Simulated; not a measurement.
# Sr4Cd8, r2SCAN: a self-consistent calculation at fixed positions

Program: an electronic-structure code (development build), plane waves with its own PAW datasets. The cell is a known structure type with other elements put in, at an estimated volume. It was generated, and needn't be a real material.

## Input

Lengths are in Å, energies in eV and positions fractional. Keys for the starting density, mixing and convergence are left out.

```yaml
crystal:
  lattice:
    - [10.721127, 0.0, 0.0]
    - [0.0, 4.278711, 0.0]
    - [0.0, 0.0, 7.291202]
  atoms:
    - { symbol: Sr, position: [0.17, 0.25, 0.13] }
    - { symbol: Sr, position: [0.33, 0.75, 0.63] }
    - { symbol: Sr, position: [0.67, 0.25, 0.37] }
    - { symbol: Sr, position: [0.83, 0.75, 0.87] }
    - { symbol: Cd, position: [0.392, 0.25, 0.377] }
    - { symbol: Cd, position: [0.108, 0.75, 0.877] }
    - { symbol: Cd, position: [0.892, 0.25, 0.123] }
    - { symbol: Cd, position: [0.608, 0.75, 0.623] }
    - { symbol: Cd, position: [0.38, 0.25, 0.883] }
    - { symbol: Cd, position: [0.12, 0.75, 0.383] }
    - { symbol: Cd, position: [0.88, 0.25, 0.617] }
    - { symbol: Cd, position: [0.62, 0.75, 0.117] }
kpoints:
  mp_grid: { grid: [2, 4, 3], shift: [0.0, 0.5, 0.5] }
magnetization:
  spin_polarized: false
scf:
  occupations: { method: gaussian, width: 0.0302 }
  lower_state_search: "off"
hamiltonian:
  pseudopotentials: { kind: paw }
  xc: r2scan
basis:
  ecutwfc: 500
```

## Result

- Free energy: -80359.7438 eV per cell, -6696.6453 eV per atom (its zero depends on the PAW datasets)
- Energy extrapolated to zero smearing: -80359.7409 eV per cell
- Valence electrons: 200
- k-points at the start of the run: 8
- Spin: not polarised

Electrons near each atom are the smooth valence density's integral over a sphere (radii in Å: Sr 1.40, Cd 1.40). The spheres may overlap, only waves up to 11 Å⁻¹ are summed, and the values aren't ionic charges.

| Atom | Electrons |
|---|---|
| Sr 1 | 8.26 |
| Sr 2 | 8.26 |
| Sr 3 | 8.26 |
| Sr 4 | 8.26 |
| Cd 5 | 18.84 |
| Cd 6 | 18.84 |
| Cd 7 | 18.84 |
| Cd 8 | 18.84 |
| Cd 9 | 18.79 |
| Cd 10 | 18.79 |
| Cd 11 | 18.79 |
| Cd 12 | 18.79 |

Long-wave Fourier components of the smooth valence density, as the integral over the cell of the density times exp(-iG·r), in electrons:

| h k l | d, Å | Re | Im |
|---|---|---|---|
| 1 0 1 | 6.029 | 11.6 | 0.00 |
| 1 0 -1 | 6.029 | 11.6 | 0.00 |
| 2 0 0 | 5.361 | 3.13 | 0.00 |
| 2 0 1 | 4.319 | -15.2 | 0.00 |
| 2 0 -1 | 4.319 | 15.2 | 0.00 |
| 0 1 1 | 3.690 | -18.1 | 0.00 |
| 0 1 -1 | 3.690 | 18.1 | 0.00 |
| 0 0 2 | 3.646 | 6.19 | 0.00 |
| 1 1 1 | 3.489 | -16.3 | 0.00 |
| 1 1 -1 | 3.489 | -16.3 | 0.00 |
| 1 -1 1 | 3.489 | 16.3 | 0.00 |
| 1 -1 -1 | 3.489 | 16.3 | 0.00 |
| 1 0 2 | 3.451 | 58.1 | 0.00 |
| 1 0 -2 | 3.451 | -58.1 | 0.00 |

This state isn't known to be the ground state.
